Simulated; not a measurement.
# H2Ni2Y2, PBE: a self-consistent calculation at fixed positions

Program: an electronic-structure code (development build), plane waves with its own PAW datasets. The cell is a known structure type with other elements put in, at an estimated volume. It was generated, and needn't be a real material.

## Input

Lengths are in Å, energies in eV and positions fractional. Keys for the starting density, mixing and convergence are left out.

```yaml
crystal:
  lattice:
    - [3.659012, 0.0, 0.0]
    - [1.829506, -5.603711, 0.0]
    - [0.0, 0.0, -4.415374]
  atoms:
    - { symbol: H, position: [0.2152, 0.5696, 0.75] }
    - { symbol: H, position: [0.7848, 0.4304, 0.25] }
    - { symbol: Ni, position: [0.571, 0.858, 0.75] }
    - { symbol: Ni, position: [0.429, 0.142, 0.25] }
    - { symbol: "Y", position: [0.86, 0.28, 0.75] }
    - { symbol: "Y", position: [0.14, 0.72, 0.25] }
kpoints:
  mp_grid: { grid: [5, 3, 4], shift: [0.0, 0.0, 0.0] }
magnetization:
  spin_polarized: false
scf:
  occupations: { method: fermi_dirac }
  lower_state_search: "off"
hamiltonian:
  pseudopotentials: { kind: paw }
  xc: pbe
basis:
  ecutwfc: 420
```

## Result

- Free energy: -19410.8047 eV per cell, -3235.1341 eV per atom (its zero depends on the PAW datasets)
- Energy extrapolated to zero smearing: -19410.7708 eV per cell
- Valence electrons: 60
- k-points at the start of the run: 24
- Spin: not polarised

Electrons near each atom are the smooth valence density's integral over a sphere (radii in Å: H 0.66, Ni 1.38, Y 1.40). The spheres may overlap, only waves up to 11 Å⁻¹ are summed, and the values aren't ionic charges.

| Atom | Electrons |
|---|---|
| H 1 | 0.62 |
| H 2 | 0.62 |
| Ni 3 | 17.45 |
| Ni 4 | 17.45 |
| Y 5 | 8.86 |
| Y 6 | 8.86 |

Long-wave Fourier components of the smooth valence density, as its integral over the cell times exp(-iG·r), in electrons:

| h k l | d, Å | Re | Im |
|---|---|---|---|
| 0 1 0 | 5.604 | 15.9 | 0.00 |
| 1 0 0 | 3.478 | -18.2 | 0.00 |
| 1 1 0 | 3.478 | -18.2 | 0.00 |
| 0 1 1 | 3.468 | -11.2 | 0.00 |
| 0 1 -1 | 3.468 | 11.2 | 0.00 |
| 0 2 0 | 2.802 | -13.6 | 0.00 |
| 1 0 1 | 2.732 | -17.1 | 0.00 |
| 1 0 -1 | 2.732 | 17.1 | 0.00 |
| 1 1 1 | 2.732 | 17.1 | 0.00 |
| 1 1 -1 | 2.732 | -17.1 | 0.00 |
| 1 2 0 | 2.614 | -14.3 | 0.00 |
| 1 -1 0 | 2.614 | -14.3 | 0.00 |
| 0 2 1 | 2.366 | -25.2 | 0.00 |
| 0 2 -1 | 2.366 | 25.2 | 0.00 |

This state isn't known to be the ground state.
